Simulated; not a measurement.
# PdPt3Na2, PBE: a self-consistent calculation at fixed positions

Program: an electronic-structure code (development build), plane waves with its own PAW datasets. The cell is a crystal's, with a point defect. It was generated, and needn't be a real material.

## Input

Lengths are in Å, energies in eV and positions fractional. Keys for the starting density, mixing and convergence are left out.

```yaml
crystal:
  lattice:
    - [-4.2e-05, 3.654896, 3.655088]
    - [3.65415, 0.000215, 3.654832]
    - [3.654122, 3.654611, 0.000243]
  atoms:
    - { symbol: Pd, position: [0.511847, 0.507193, 0.486276] }
    - { symbol: Pt, position: [0.001259, 0.491522, 0.494262] }
    - { symbol: Pt, position: [0.504234, 0.490255, 0.994946] }
    - { symbol: Pt, position: [0.465944, 0.992997, 0.508583] }
    - { symbol: Na, position: [0.109627, 0.130257, 0.129581] }
    - { symbol: Na, position: [0.855146, 0.892961, 0.870545] }
kpoints:
  mp_grid: { grid: [4, 4, 4], shift: [0.0, 0.0, 0.0] }
magnetization:
  spin_polarized: false
scf:
  occupations: { method: tetrahedron }
  lower_state_search: "off"
hamiltonian:
  pseudopotentials: { kind: paw }
  xc: pbe
basis:
  ecutwfc: 420
```

## Result

- Free energy: -47515.5666 eV per cell, -7919.2611 eV per atom (its zero depends on the PAW datasets)
- Valence electrons: 90
- k-points at the start of the run: 36
- Spin: not polarised

Electrons near each atom are the smooth valence density's integral over a sphere (radii in Å: Pd 1.40, Pt 1.40, Na 1.40). The spheres may overlap, only waves up to 11 Å⁻¹ are summed, and the values aren't ionic charges.

| Atom | Electrons |
|---|---|
| Pd 1 | 17.64 |
| Pt 2 | 17.25 |
| Pt 3 | 17.23 |
| Pt 4 | 17.26 |
| Na 5 | 8.48 |
| Na 6 | 8.49 |

Long-wave Fourier components of the smooth valence density, as its integral over the cell times exp(-iG·r), in electrons:

| h k l | d, Å | Re | Im |
|---|---|---|---|
| 1 0 0 | 4.220 | -17.2 | -0.44 |
| 1 1 1 | 4.220 | 16.0 | 4.91 |
| 0 1 0 | 4.220 | -17.0 | -1.14 |
| 0 0 1 | 4.220 | -17.6 | -0.55 |
| 1 1 0 | 3.655 | 1.32 | -4.94 |
| 1 0 1 | 3.655 | -0.16 | 1.69 |
| 0 1 1 | 3.654 | 0.78 | 0.61 |
| 2 1 1 | 2.584 | -10.5 | -6.37 |
| 1 0 -1 | 2.584 | 12.7 | 3.16 |
| 0 1 -1 | 2.584 | 13.1 | -3.24 |
| 1 2 1 | 2.584 | -11.5 | -0.51 |
| 1 -1 0 | 2.584 | 13.1 | 0.18 |
| 1 1 2 | 2.584 | -11.2 | -1.49 |
| 2 1 0 | 2.204 | -24.5 | 3.50 |

This state isn't known to be the ground state.
